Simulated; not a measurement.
# Sr4Zn2Al6, a composed functional: a self-consistent calculation at fixed positions

Program: an electronic-structure code (development build), plane waves with its own PAW datasets. The cell is a known structure type with other elements put in, at an estimated volume. It was generated, and needn't be a real material.

## Input

Lengths are in Å, energies in eV and positions fractional. Keys for the starting density, mixing and convergence are left out.

```yaml
crystal:
  lattice:
    - [6.380877, 0.0, 0.0]
    - [-3.190439, 5.526007, 0.0]
    - [0.0, 0.0, 10.157475]
  atoms:
    - { symbol: Sr, position: [0.3333, 0.6667, 0.05962] }
    - { symbol: Sr, position: [0.6666, 0.3333, 0.55962] }
    - { symbol: Sr, position: [0.3333, 0.6667, 0.44038] }
    - { symbol: Sr, position: [0.6667, 0.3334, 0.94038] }
    - { symbol: Zn, position: [0.0, 0.0, 0.0] }
    - { symbol: Zn, position: [0.0, 0.0, 0.5] }
    - { symbol: Al, position: [0.8336, 0.6672, 0.25] }
    - { symbol: Al, position: [0.1664, 0.8336, 0.75] }
    - { symbol: Al, position: [0.3328, 0.1664, 0.25] }
    - { symbol: Al, position: [0.1664, 0.3328, 0.75] }
    - { symbol: Al, position: [0.8336, 0.1664, 0.25] }
    - { symbol: Al, position: [0.6672, 0.8336, 0.75] }
kpoints:
  mp_grid: { grid: [3, 3, 2], shift: [0.0, 0.0, 0.0] }
magnetization:
  spin_polarized: false
scf:
  occupations: { method: fermi_dirac }
  lower_state_search: "off"
hamiltonian:
  pseudopotentials: { kind: paw }
  xc: { exchange: r2scan, correlation: pbesol }
basis:
  ecutwfc: 500
```

## Result

- Free energy: -24162.9479 eV per cell, -2013.5790 eV per atom (its zero depends on the PAW datasets)
- Energy extrapolated to zero smearing: -24162.8171 eV per cell
- Valence electrons: 82
- k-points at the start of the run: 8
- Spin: not polarised

Electrons near each atom are the smooth valence density's integral over a sphere (radii in Å: Sr 1.40, Zn 1.40, Al 1.40). The spheres may overlap, only waves up to 11 Å⁻¹ are summed, and the values aren't ionic charges.

| Atom | Electrons |
|---|---|
| Sr 1 | 7.98 |
| Sr 2 | 7.98 |
| Sr 3 | 7.98 |
| Sr 4 | 7.98 |
| Zn 5 | 10.94 |
| Zn 6 | 10.94 |
| Al 7 | 1.72 |
| Al 8 | 1.72 |
| Al 9 | 1.72 |
| Al 10 | 1.72 |
| Al 11 | 1.72 |
| Al 12 | 1.72 |

Long-wave Fourier components of the smooth valence density, as its integral over the cell times exp(-iG·r), in electrons:

| h k l | d, Å | Re | Im |
|---|---|---|---|
| 0 1 0 | 5.526 | 8.29 | 0.00 |
| 1 0 0 | 5.526 | 8.29 | 0.00 |
| 1 -1 0 | 5.526 | 8.28 | 0.00 |
| 0 0 2 | 5.079 | 31.5 | 0.00 |
| 0 1 1 | 4.854 | 5.97 | 0.00 |
| 0 1 -1 | 4.854 | -5.98 | 0.00 |
| 1 0 1 | 4.854 | -5.97 | 0.00 |
| 1 0 -1 | 4.854 | 5.98 | 0.00 |
| 1 -1 1 | 4.854 | 5.97 | 0.00 |
| 1 -1 -1 | 4.854 | -5.97 | 0.00 |
| 0 1 2 | 3.739 | 9.61 | 0.00 |
| 0 1 -2 | 3.739 | 9.61 | 0.00 |
| 1 0 2 | 3.739 | 9.61 | 0.00 |
| 1 0 -2 | 3.739 | 9.61 | 0.00 |

This state isn't known to be the ground state.
